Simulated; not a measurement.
# Pd2S2, LDA +U: a self-consistent calculation at fixed positions

Program: an electronic-structure code (development build), plane waves with its own PAW datasets. The cell is a known structure type with other elements put in, at an estimated volume. It was generated, and needn't be a real material.

## Input

Lengths are in Å, energies in eV and positions fractional. Keys for the starting density, mixing and convergence are left out.

```yaml
crystal:
  lattice:
    - [5.36256716, 2.68128358, 2.68128358]
    - [2.68128358, 5.36256716, 2.68128358]
    - [2.68128358, 2.68128358, 5.36256716]
  atoms:
    - { symbol: Pd, position: [0.0, 0.0, 0.0], spin: 2.0 }
    - { symbol: Pd, position: [0.5, 0.5, 0.5], spin: 2.0 }
    - { symbol: S, position: [0.25, 0.25, 0.25] }
    - { symbol: S, position: [0.75, 0.75, 0.75] }
kpoints:
  mp_grid: { grid: [6, 6, 6], shift: [0.5, 0.5, 0.5] }
magnetization:
  spin_polarized: true
scf:
  occupations: { method: fermi_dirac }
hamiltonian:
  pseudopotentials: { kind: paw }
  xc: lda
  hubbard:
    projectors: all-electron-ortho-atomic
    sites: [{ species: Pd, l: d, u_eff: 1.81 }]
basis:
  ecutwfc: 420
```

## Result

- Free energy: -15426.5491 eV per cell, -3856.6373 eV per atom (its zero depends on the PAW datasets)
- Energy extrapolated to zero smearing: -15426.5158 eV per cell
- Valence electrons: 48
- k-points at the start of the run: 28
- Spin: collinear, with every site's spin moment under 0.01 μB

Electrons near each atom are the smooth valence density's integral over a sphere (radii in Å: Pd 1.40, S 1.32). The spheres may overlap, only waves up to 11 Å⁻¹ are summed, and the values aren't ionic charges.

| Atom | Electrons |
|---|---|
| Pd 1 | 17.03 |
| Pd 2 | 17.03 |
| S 3 | 5.06 |
| S 4 | 5.06 |

Long-wave Fourier components of the smooth valence density, as its integral over the cell times exp(-iG·r), in electrons:

| h k l | d, Å | Re | Im |
|---|---|---|---|
| 2 2 2 | 3.096 | 18.5 | 0.00 |
| 0 1 1 | 3.096 | 18.5 | 0.00 |
| 1 0 1 | 3.096 | 18.5 | 0.00 |
| 1 1 0 | 3.096 | 18.5 | 0.00 |
| 1 1 2 | 2.681 | 25.1 | 0.00 |
| 1 2 1 | 2.681 | 25.1 | 0.00 |
| 2 1 1 | 2.681 | 25.1 | 0.00 |
| 1 -1 0 | 1.896 | 14.9 | 0.00 |
| 2 3 3 | 1.896 | 14.8 | 0.00 |
| 3 2 3 | 1.896 | 14.8 | 0.00 |
| 3 3 2 | 1.896 | 14.8 | 0.00 |
| 0 1 -1 | 1.896 | 14.9 | 0.00 |
| 1 0 -1 | 1.896 | 14.9 | 0.00 |
| 3 4 3 | 1.617 | 9.79 | 0.00 |

This state isn't known to be the ground state.
